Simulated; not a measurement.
# CaCr2O6, a composed functional: a self-consistent calculation at fixed positions

Program: an electronic-structure code (development build), plane waves with its own PAW datasets. The cell is a known structure type with other elements put in, at an estimated volume. It was generated, and needn't be a real material.

## Input

Lengths are in Å, energies in eV and positions fractional. Keys for the starting density, mixing and convergence are left out.

```yaml
crystal:
  lattice:
    - [4.957398, 0.0, 0.0]
    - [-2.478699, 4.293236, 0.0]
    - [0.0, 0.0, 4.591802]
  atoms:
    - { symbol: Ca, position: [0.0, 0.0, 0.0] }
    - { symbol: Cr, position: [0.3333, 0.6667, 0.5] }
    - { symbol: Cr, position: [0.6667, 0.3333, 0.5] }
    - { symbol: O, position: [0.341, 0.0, 0.2664] }
    - { symbol: O, position: [0.0, 0.341, 0.2664] }
    - { symbol: O, position: [0.659, 0.659, 0.2664] }
    - { symbol: O, position: [0.0, 0.659, 0.7336] }
    - { symbol: O, position: [0.659, 0.0, 0.7336] }
    - { symbol: O, position: [0.341, 0.341, 0.7336] }
kpoints:
  mp_grid: { grid: [4, 4, 4], shift: [0.0, 0.0, 0.5] }
magnetization:
  spin_polarized: false
scf:
  occupations: { method: fermi_dirac }
  lower_state_search: "off"
hamiltonian:
  pseudopotentials: { kind: paw }
  xc:
    exchange: { pbe: { weight: 1.0, kappa: 1.101, mu: 0.1178 } }
    correlation: { pbe: { weight: 1.0, beta: 0.0708 } }
total_charge: 1
basis:
  ecutwfc: 420
```

## Result

- Free energy: -11838.2319 eV per cell, -1315.3591 eV per atom (its zero depends on the PAW datasets)
- Energy extrapolated to zero smearing: -11838.1433 eV per cell
- Valence electrons: 73
- k-points at the start of the run: 20
- Spin: not polarised

Electrons near each atom are the smooth valence density's integral over a sphere (radii in Å: Ca 1.40, Cr 1.40, O 0.95). The spheres may overlap, only waves up to 11 Å⁻¹ are summed, and the values aren't ionic charges.

| Atom | Electrons |
|---|---|
| Ca 1 | 9.28 |
| Cr 2 | 14.15 |
| Cr 3 | 14.15 |
| O 4 | 5.53 |
| O 5 | 5.53 |
| O 6 | 5.53 |
| O 7 | 5.53 |
| O 8 | 5.53 |
| O 9 | 5.53 |

Long-wave Fourier components of the smooth valence density, as its integral over the cell times exp(-iG·r), in electrons:

| h k l | d, Å | Re | Im |
|---|---|---|---|
| 0 0 1 | 4.592 | -18.2 | 0.00 |
| 0 1 0 | 4.293 | -4.56 | 0.00 |
| 1 0 0 | 4.293 | -4.56 | 0.00 |
| 1 -1 0 | 4.293 | -4.57 | 0.00 |
| 0 1 1 | 3.136 | 15.3 | 0.00 |
| 0 1 -1 | 3.136 | 15.3 | 0.00 |
| 1 0 1 | 3.136 | 15.3 | 0.00 |
| 1 0 -1 | 3.136 | 15.3 | 0.00 |
| 1 -1 1 | 3.136 | 15.3 | 0.00 |
| 1 -1 -1 | 3.136 | 15.3 | 0.00 |
| 1 1 0 | 2.479 | 9.31 | 0.00 |
| 1 -2 0 | 2.479 | 9.31 | 0.00 |
| 2 -1 0 | 2.479 | 9.31 | 0.00 |
| 0 0 2 | 2.296 | -1.25 | 0.00 |

This state isn't known to be the ground state.
